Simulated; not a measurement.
# Ca2Se2, PBE: a self-consistent calculation at fixed positions

Program: an electronic-structure code (development build), plane waves with its own PAW datasets. The cell is a crystal's, with a point defect. It was generated, and needn't be a real material.

## Input

Lengths are in Å, energies in eV and positions fractional. Keys for the starting density, mixing and convergence are left out.

```yaml
crystal:
  lattice:
    - [-2.958763, 0.017289, 2.926948]
    - [3.01275, -0.006804, 2.980935]
    - [-0.024093, 5.891053, 0.010485]
  atoms:
    - { symbol: Ca, position: [0.034266, 0.050697, 0.023205] }
    - { symbol: Se, position: [0.49169, 0.588153, 0.477968] }
    - { symbol: Ca, position: [0.014023, 0.998354, 0.46976] }
    - { symbol: Se, position: [0.546021, 0.515005, 0.010421] }
kpoints:
  mp_grid: { grid: [4, 4, 3], shift: [0.0, 0.5, 0.5] }
magnetization:
  spin_polarized: false
scf:
  occupations: { method: fermi_dirac }
  lower_state_search: "off"
hamiltonian:
  pseudopotentials: { kind: paw }
  xc: pbe
basis:
  ecutwfc: 420
```

## Result

- Free energy: -14574.6457 eV per cell, -3643.6614 eV per atom (its zero depends on the PAW datasets)
- Energy extrapolated to zero smearing: -14574.6039 eV per cell
- Valence electrons: 52
- k-points at the start of the run: 24
- Spin: not polarised

Electrons near each atom are the smooth valence density's integral over a sphere (radii in Å: Ca 1.40, Se 1.40). The spheres may overlap, only waves up to 11 Å⁻¹ are summed, and the values aren't ionic charges.

| Atom | Electrons |
|---|---|
| Ca 1 | 8.57 |
| Se 2 | 15.04 |
| Ca 3 | 8.63 |
| Se 4 | 15.01 |

Long-wave Fourier components of the smooth valence density, as its integral over the cell times exp(-iG·r), in electrons:

| h k l | d, Å | Re | Im |
|---|---|---|---|
| 0 0 1 | 5.891 | 0.16 | -5.61 |
| 0 1 0 | 4.238 | -10.2 | 5.97 |
| 1 0 0 | 4.162 | -11.5 | 0.89 |
| 0 1 -1 | 3.445 | -2.75 | -7.25 |
| 0 1 1 | 3.435 | -1.41 | -7.01 |
| 1 0 1 | 3.412 | 0.16 | 3.54 |
| 1 0 -1 | 3.386 | 0.48 | 2.90 |
| 1 -1 0 | 2.985 | 30.6 | 4.09 |
| 1 1 0 | 2.954 | 29.7 | -12.5 |
| 0 0 2 | 2.945 | 31.7 | 2.02 |
| 1 -1 1 | 2.672 | 2.34 | -10.1 |
| 1 -1 -1 | 2.654 | 1.04 | -3.09 |
| 1 1 1 | 2.644 | -1.44 | -4.52 |
| 1 1 -1 | 2.636 | 1.27 | 2.30 |

This state isn't known to be the ground state.
